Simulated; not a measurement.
# Hg5SbSc2, a composed functional: a self-consistent calculation at fixed positions

Program: an electronic-structure code (development build), plane waves with its own PAW datasets. The cell is a crystal's, with a point defect. It was generated, and needn't be a real material.

## Input

Lengths are in Å, energies in eV and positions fractional. Keys for the starting density, mixing and convergence are left out.

```yaml
crystal:
  lattice:
    - [6.404729, -0.111747, -0.072389]
    - [-3.299141, 5.780182, 0.137103]
    - [-0.054124, 0.087119, 4.904795]
  atoms:
    - { symbol: Hg, position: [0.867535, 0.647972, 0.270235] }
    - { symbol: Hg, position: [0.183635, 0.879586, 0.740646] }
    - { symbol: Hg, position: [0.310694, 0.143054, 0.253417] }
    - { symbol: Hg, position: [0.132815, 0.340118, 0.752875] }
    - { symbol: Sb, position: [0.845055, 0.165987, 0.232593] }
    - { symbol: Hg, position: [0.690798, 0.845705, 0.794529] }
    - { symbol: Sc, position: [0.323725, 0.661963, 0.231357] }
    - { symbol: Sc, position: [0.66117, 0.340708, 0.795024] }
kpoints:
  mp_grid: { grid: [2, 2, 3], shift: [0, 0, 0] }
magnetization:
  spin_polarized: false
scf:
  occupations: { method: fermi_dirac }
hamiltonian:
  pseudopotentials: { kind: paw }
  xc:
    exchange: pbe
    correlation: pbe
    exx: { coeff: 0.367, omega: 0.195 }
basis:
  ecutwfc: 420
```

## Result

The hybrid ran on the mesh above. Its free energy and density were then corrected to a 3×3×4 mesh, by adding the change that a PBE run showed between the two meshes.

- Free energy: -79855.9127 eV per cell, -9981.9891 eV per atom (its zero depends on the PAW datasets)
- Valence electrons: 137
- k-points at the start of the run: 8
- Spin: not polarised

Electrons near each atom are the smooth valence density's integral over a sphere (radii in Å: Hg 1.40, Sb 1.40, Sc 1.40). The spheres may overlap, only waves up to 11 Å⁻¹ are summed, and the values aren't ionic charges.

| Atom | Electrons |
|---|---|
| Hg 1 | 18.68 |
| Hg 2 | 18.67 |
| Hg 3 | 18.67 |
| Hg 4 | 18.69 |
| Sb 5 | 13.18 |
| Hg 6 | 18.65 |
| Sc 7 | 9.24 |
| Sc 8 | 9.30 |

Long-wave Fourier components of the smooth valence density, as its integral over the cell times exp(-iG·r), in electrons:

| h k l | d, Å | Re | Im |
|---|---|---|---|
| 0 1 0 | 5.719 | 10.3 | 1.05 |
| 1 -1 0 | 5.668 | 6.37 | -6.52 |
| 1 0 0 | 5.507 | 15.7 | -5.73 |
| 0 0 1 | 4.902 | 6.17 | 3.85 |
| 0 1 1 | 3.788 | -4.63 | 4.39 |
| 1 -1 -1 | 3.776 | 17.4 | 4.19 |
| 1 0 -1 | 3.664 | -7.99 | 5.20 |
| 0 1 -1 | 3.659 | 7.40 | -5.73 |
| 1 0 1 | 3.658 | 0.83 | 5.06 |
| 1 -1 1 | 3.643 | -16.6 | 8.42 |
| 1 -2 0 | 3.325 | -6.59 | -4.69 |
| 1 1 0 | 3.228 | -17.3 | -6.97 |
| 2 -1 0 | 3.200 | -12.5 | 2.02 |
| 0 2 0 | 2.860 | -24.1 | 3.52 |

This state isn't known to be the ground state.
